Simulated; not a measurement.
# Bi, PBE: a self-consistent calculation at fixed positions

Program: an electronic-structure code (development build), plane waves with its own PAW datasets. The cell is a known structure type with other elements put in, at an estimated volume. It was generated, and needn't be a real material.

## Input

Lengths are in Å, energies in eV and positions fractional. Keys for the starting density, mixing and convergence are left out.

```yaml
crystal:
  lattice:
    - [0.0, 2.594389, 2.594389]
    - [2.594389, 0.0, 2.594389]
    - [2.594389, 2.594389, 0.0]
  atoms:
    - { symbol: Bi, position: [0.0, 0.0, 0.0] }
kpoints:
  mp_grid: { grid: [6, 6, 6], shift: [0.0, 0.0, 0.0] }
magnetization:
  spin_polarized: false
scf:
  occupations: { method: fermi_dirac }
  lower_state_search: "off"
hamiltonian:
  pseudopotentials: { kind: paw }
  xc: pbe
basis:
  ecutwfc: 420
```

## Result

- Free energy: -12396.3790 eV per cell, -12396.3790 eV per atom (its zero depends on the PAW datasets)
- Energy extrapolated to zero smearing: -12396.3661 eV per cell
- Valence electrons: 15
- k-points at the start of the run: 16
- Spin: not polarised

Electrons near each atom are the smooth valence density's integral over a sphere (radii in Å: Bi 1.40). The spheres may overlap, only waves up to 11 Å⁻¹ are summed, and the values aren't ionic charges.

| Atom | Electrons |
|---|---|
| Bi 1 | 12.66 |

Long-wave Fourier components of the smooth valence density, as its integral over the cell times exp(-iG·r), in electrons:

| h k l | d, Å | Re | Im |
|---|---|---|---|
| 0 0 1 | 2.996 | 7.81 | 0.00 |
| 0 1 0 | 2.996 | 7.81 | 0.00 |
| 1 0 0 | 2.996 | 7.81 | 0.00 |
| 1 1 1 | 2.996 | 7.81 | 0.00 |
| 0 1 1 | 2.594 | 6.59 | 0.00 |
| 1 0 1 | 2.594 | 6.59 | 0.00 |
| 1 1 0 | 2.594 | 6.59 | 0.00 |
| 0 1 -1 | 1.835 | 3.72 | 0.00 |
| 1 0 -1 | 1.835 | 3.72 | 0.00 |
| 1 1 2 | 1.835 | 3.72 | 0.00 |
| 1 2 1 | 1.835 | 3.72 | 0.00 |
| 1 -1 0 | 1.835 | 3.72 | 0.00 |
| 2 1 1 | 1.835 | 3.72 | 0.00 |
| 0 1 2 | 1.565 | 2.50 | 0.00 |

This state isn't known to be the ground state.
